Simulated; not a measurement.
# PtGd, HSE06: a self-consistent calculation at fixed positions

Program: an electronic-structure code (development build), plane waves with its own PAW datasets. The cell is a known structure type with other elements put in, at an estimated volume. It was generated, and needn't be a real material.

## Input

Lengths are in Å, energies in eV and positions fractional. Keys for the starting density, mixing and convergence are left out.

```yaml
crystal:
  lattice:
    - [3.554627, 0.0, 0.0]
    - [0.0, 3.554627, 0.0]
    - [0.0, 0.0, 3.554627]
  atoms:
    - { symbol: Pt, position: [0.0, 0.0, 0.0] }
    - { symbol: Gd, position: [0.5, 0.5, 0.5] }
kpoints:
  mp_grid: { grid: [3, 3, 3], shift: [0, 0, 0] }
magnetization:
  spin_polarized: false
scf:
  occupations: { method: fermi_dirac }
hamiltonian:
  pseudopotentials: { kind: paw }
  xc: hse06
basis:
  ecutwfc: 420
```

## Result

The hybrid ran on the mesh above. Its free energy and density were then corrected to a 5×5×5 mesh, by adding the change that a PBE run showed between the two meshes.

- Free energy: -21852.8916 eV per cell, -10926.4458 eV per atom (its zero depends on the PAW datasets)
- Valence electrons: 36
- Spin: not polarised

Electrons near each atom are the smooth valence density's integral over a sphere (radii in Å: Pt 1.40, Gd 1.40). The spheres may overlap, only waves up to 11 Å⁻¹ are summed, and the values aren't ionic charges.

| Atom | Electrons |
|---|---|
| Pt 1 | 16.97 |
| Gd 2 | 15.95 |

Long-wave Fourier components of the smooth valence density, as the integral over the cell of the density times exp(-iG·r), in electrons:

| h k l | d, Å | Re | Im |
|---|---|---|---|
| 0 0 1 | 3.555 | 0.51 | 0.00 |
| 0 1 0 | 3.555 | 0.51 | 0.00 |
| 1 0 0 | 3.555 | 0.51 | 0.00 |
| 0 1 1 | 2.514 | 18.0 | 0.00 |
| 0 1 -1 | 2.514 | 18.0 | 0.00 |
| 1 0 1 | 2.514 | 18.0 | 0.00 |
| 1 0 -1 | 2.514 | 18.0 | 0.00 |
| 1 1 0 | 2.514 | 18.0 | 0.00 |
| 1 -1 0 | 2.514 | 18.0 | 0.00 |
| 1 1 1 | 2.052 | -0.40 | 0.00 |
| 1 1 -1 | 2.052 | -0.40 | 0.00 |
| 1 -1 1 | 2.052 | -0.40 | 0.00 |
| 1 -1 -1 | 2.052 | -0.40 | 0.00 |
| 0 0 2 | 1.777 | 10.5 | 0.00 |

A later search on this cell and these settings reached a lower state, so the state above isn't the ground state. Spin polarisation was switched off, and a magnetic state may lie much lower.
